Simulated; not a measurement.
# CaCrO3, a composed functional: a self-consistent calculation at fixed positions

Program: an electronic-structure code (development build), plane waves with its own PAW datasets. The cell is a known structure type with other elements put in, at an estimated volume. It was generated, and needn't be a real material.

## Input

Lengths are in Å, energies in eV and positions fractional. Keys for the starting density, mixing and convergence are left out.

```yaml
crystal:
  lattice:
    - [3.81380501, 0.0, 0.0]
    - [0.0, 3.81380501, 0.0]
    - [0.0, 0.0, 3.99024135]
  atoms:
    - { symbol: Ca, position: [0.0, 0.0, 0.0] }
    - { symbol: Cr, position: [0.5, 0.5, 0.5325], spin: 3.0 }
    - { symbol: O, position: [0.5, 0.5, 0.096] }
    - { symbol: O, position: [0.5, 0.0, 0.596] }
    - { symbol: O, position: [0.0, 0.5, 0.596] }
kpoints:
  mp_grid: { grid: [5, 5, 5], shift: [0, 0, 0] }
magnetization:
  spin_polarized: true
scf:
  occupations: { method: fermi_dirac }
hamiltonian:
  pseudopotentials: { kind: paw }
  xc: { exchange: pbesol, correlation: pbesol, exx: { coeff: 0.261 } }
basis:
  ecutwfc: 420
```

## Result

- Free energy: -6850.9255 eV per cell, -1370.1851 eV per atom (its zero depends on the PAW datasets)
- Energy extrapolated to zero smearing: -6850.9255 eV per cell
- Valence electrons: 42
- k-points at the start of the run: 18
- Spin: collinear
- Total spin moment of the cell: about 2.0 μB

Electrons near each atom are the smooth valence density's integral over a sphere (radii in Å: Ca 1.40, Cr 1.40, O 0.95). The spheres may overlap, only waves up to 11 Å⁻¹ are summed, and the values aren't ionic charges. The spin moments are the program's own, from other spheres that don't overlap.

| Atom | Electrons | Spin moment, μB |
|---|---|---|
| Ca 1 | 8.36 | 0.00 |
| Cr 2 | 14.61 | 1.58 |
| O 3 | 5.72 | -0.04 |
| O 4 | 5.74 | 0.02 |
| O 5 | 5.74 | 0.02 |

Long-wave Fourier components of the smooth valence density, as the integral over the cell of the density times exp(-iG·r), in electrons:

| h k l | d, Å | Re | Im |
|---|---|---|---|
| 0 0 1 | 3.990 | -7.95 | 5.17 |
| 0 1 0 | 3.814 | -8.84 | 0.00 |
| 1 0 0 | 3.814 | -8.84 | 0.00 |
| 0 1 1 | 2.757 | 10.1 | 0.76 |
| 0 1 -1 | 2.757 | 10.1 | -0.76 |
| 1 0 1 | 2.757 | 10.1 | 0.76 |
| 1 0 -1 | 2.757 | 10.1 | -0.76 |
| 1 1 0 | 2.697 | 9.38 | 0.00 |
| 1 -1 0 | 2.697 | 9.24 | 0.00 |
| 1 1 1 | 2.234 | 5.61 | -4.51 |
| 1 1 -1 | 2.234 | 5.61 | 4.51 |
| 1 -1 1 | 2.234 | 5.62 | -4.51 |
| 1 -1 -1 | 2.234 | 5.62 | 4.51 |
| 0 0 2 | 1.995 | 12.8 | -11.1 |

This state isn't known to be the ground state. A hybrid can settle in a wrong state on a partly filled d or f shell, so these values are doubtful.
